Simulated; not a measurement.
# ZrGa, a composed functional: a self-consistent calculation at fixed positions

Program: an electronic-structure code (development build), plane waves with its own PAW datasets. The cell is a known structure type with other elements put in, at an estimated volume. It was generated, and needn't be a real material.

## Input

Lengths are in Å, energies in eV and positions fractional. Keys for the starting density, mixing and convergence are left out.

```yaml
crystal:
  lattice:
    - [0.0, 2.465145, 2.465145]
    - [2.465145, 0.0, 2.465145]
    - [2.465145, 2.465145, 0.0]
  atoms:
    - { symbol: Zr, position: [0.0, 0.0, 0.0] }
    - { symbol: Ga, position: [0.5, 0.5, 0.5] }
kpoints:
  mp_grid: { grid: [6, 6, 6], shift: [0.0, 0.0, 0.0] }
magnetization:
  spin_polarized: false
scf:
  occupations: { method: fermi_dirac, width: 0.0176 }
  lower_state_search: "off"
hamiltonian:
  pseudopotentials: { kind: paw }
  xc: { exchange: { slater: 0.32, rpw86: 0.68 }, correlation: pbe }
basis:
  ecutwfc: 420
```

## Result

- Free energy: -7929.5000 eV per cell, -3964.7500 eV per atom (its zero depends on the PAW datasets)
- Energy extrapolated to zero smearing: -7929.4983 eV per cell
- Valence electrons: 25
- k-points at the start of the run: 16
- Spin: not polarised

Electrons near each atom are the smooth valence density's integral over a sphere (radii in Å: Zr 1.40, Ga 1.40). The spheres may overlap, only waves up to 11 Å⁻¹ are summed, and the values aren't ionic charges.

| Atom | Electrons |
|---|---|
| Zr 1 | 10.74 |
| Ga 2 | 12.94 |

Long-wave Fourier components of the smooth valence density, as its integral over the cell times exp(-iG·r), in electrons:

| h k l | d, Å | Re | Im |
|---|---|---|---|
| 0 0 1 | 2.846 | -3.25 | 0.00 |
| 0 1 0 | 2.846 | -3.25 | 0.00 |
| 1 0 0 | 2.846 | -3.25 | 0.00 |
| 1 1 1 | 2.846 | -3.25 | 0.00 |
| 0 1 1 | 2.465 | 12.6 | 0.00 |
| 1 0 1 | 2.465 | 12.6 | 0.00 |
| 1 1 0 | 2.465 | 12.6 | 0.00 |
| 0 1 -1 | 1.743 | 8.43 | 0.00 |
| 1 0 -1 | 1.743 | 8.43 | 0.00 |
| 1 1 2 | 1.743 | 8.43 | 0.00 |
| 1 2 1 | 1.743 | 8.43 | 0.00 |
| 1 -1 0 | 1.743 | 8.43 | 0.00 |
| 2 1 1 | 1.743 | 8.43 | 0.00 |
| 0 1 2 | 1.486 | -3.85 | 0.00 |

This state isn't known to be the ground state.
